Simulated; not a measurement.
# Na2Al2H8N, a composed functional: a self-consistent calculation at fixed positions

Program: an electronic-structure code (development build), plane waves with its own PAW datasets. The cell is a crystal's, with a point defect. It was generated, and needn't be a real material.

## Input

Lengths are in Å, energies in eV and positions fractional. Keys for the starting density, mixing and convergence are left out.

```yaml
crystal:
  lattice:
    - [0.045129, 5.132999, 0.068047]
    - [4.847766, 0.045129, 0.053384]
    - [2.38809, 2.514677, -5.304039]
  atoms:
    - { symbol: Na, position: [0.391881, 0.122873, 0.754154] }
    - { symbol: Na, position: [0.608133, 0.874258, 0.254172] }
    - { symbol: Al, position: [0.86982, 0.579145, 0.753699] }
    - { symbol: Al, position: [0.129133, 0.394122, 0.225876] }
    - { symbol: H, position: [0.657648, 0.305276, 0.911763] }
    - { symbol: H, position: [0.790332, 0.434991, 0.416665] }
    - { symbol: H, position: [0.941224, 0.793078, 0.955532] }
    - { symbol: H, position: [0.255165, 0.187722, 0.42775] }
    - { symbol: H, position: [0.349036, 0.697237, 0.065039] }
    - { symbol: H, position: [0.144151, 0.551485, 0.623002] }
    - { symbol: H, position: [0.01598, 0.218262, 0.114625] }
    - { symbol: H, position: [0.710777, 0.82791, 0.614503] }
    - { symbol: "N", position: [0.999718, 0.261048, 0.603955] }
kpoints:
  mp_grid: { grid: [4, 4, 4], shift: [0.5, 0.5, 0.5] }
magnetization:
  spin_polarized: false
scf:
  occupations: { method: fermi_dirac }
  lower_state_search: "off"
hamiltonian:
  pseudopotentials: { kind: paw }
  xc: { exchange: r2scan, correlation: pbe }
basis:
  ecutwfc: 500
```

## Result

- Free energy: -4565.9219 eV per cell, -351.2248 eV per atom (its zero depends on the PAW datasets)
- Energy extrapolated to zero smearing: -4565.8610 eV per cell
- Valence electrons: 37
- k-points at the start of the run: 32
- Spin: not polarised

Electrons near each atom are the smooth valence density's integral over a sphere (radii in Å: Na 1.40, Al 1.40, H 0.66, N 1.02). The spheres may overlap, only waves up to 11 Å⁻¹ are summed, and the values aren't ionic charges.

| Atom | Electrons |
|---|---|
| Na 1 | 8.28 |
| Na 2 | 8.25 |
| Al 3 | 2.84 |
| Al 4 | 2.65 |
| H 5 | 0.76 |
| H 6 | 0.66 |
| H 7 | 0.60 |
| H 8 | 0.65 |
| H 9 | 0.72 |
| H 10 | 0.77 |
| H 11 | 0.73 |
| H 12 | 0.71 |
| N 13 | 4.65 |

Long-wave Fourier components of the smooth valence density, as its integral over the cell times exp(-iG·r), in electrons:

| h k l | d, Å | Re | Im |
|---|---|---|---|
| 0 0 1 | 5.362 | -2.90 | 2.96 |
| 1 0 0 | 4.678 | -4.30 | 0.63 |
| 1 0 1 | 4.581 | 3.75 | 1.92 |
| 0 1 0 | 4.452 | 7.08 | -4.21 |
| 0 1 1 | 4.381 | 11.0 | 3.11 |
| 1 1 1 | 3.555 | 1.82 | 2.80 |
| 1 -1 0 | 3.493 | -2.19 | 3.99 |
| 1 1 0 | 3.011 | -14.3 | -3.74 |
| 1 0 -1 | 2.971 | -9.51 | -2.13 |
| 1 -1 -1 | 2.930 | -12.2 | -2.35 |
| 1 -1 1 | 2.923 | 11.9 | -3.30 |
| 1 1 2 | 2.917 | 11.2 | -0.34 |
| 0 1 -1 | 2.907 | -9.17 | 2.62 |
| 1 0 2 | 2.897 | 9.40 | -4.24 |

This state isn't known to be the ground state.
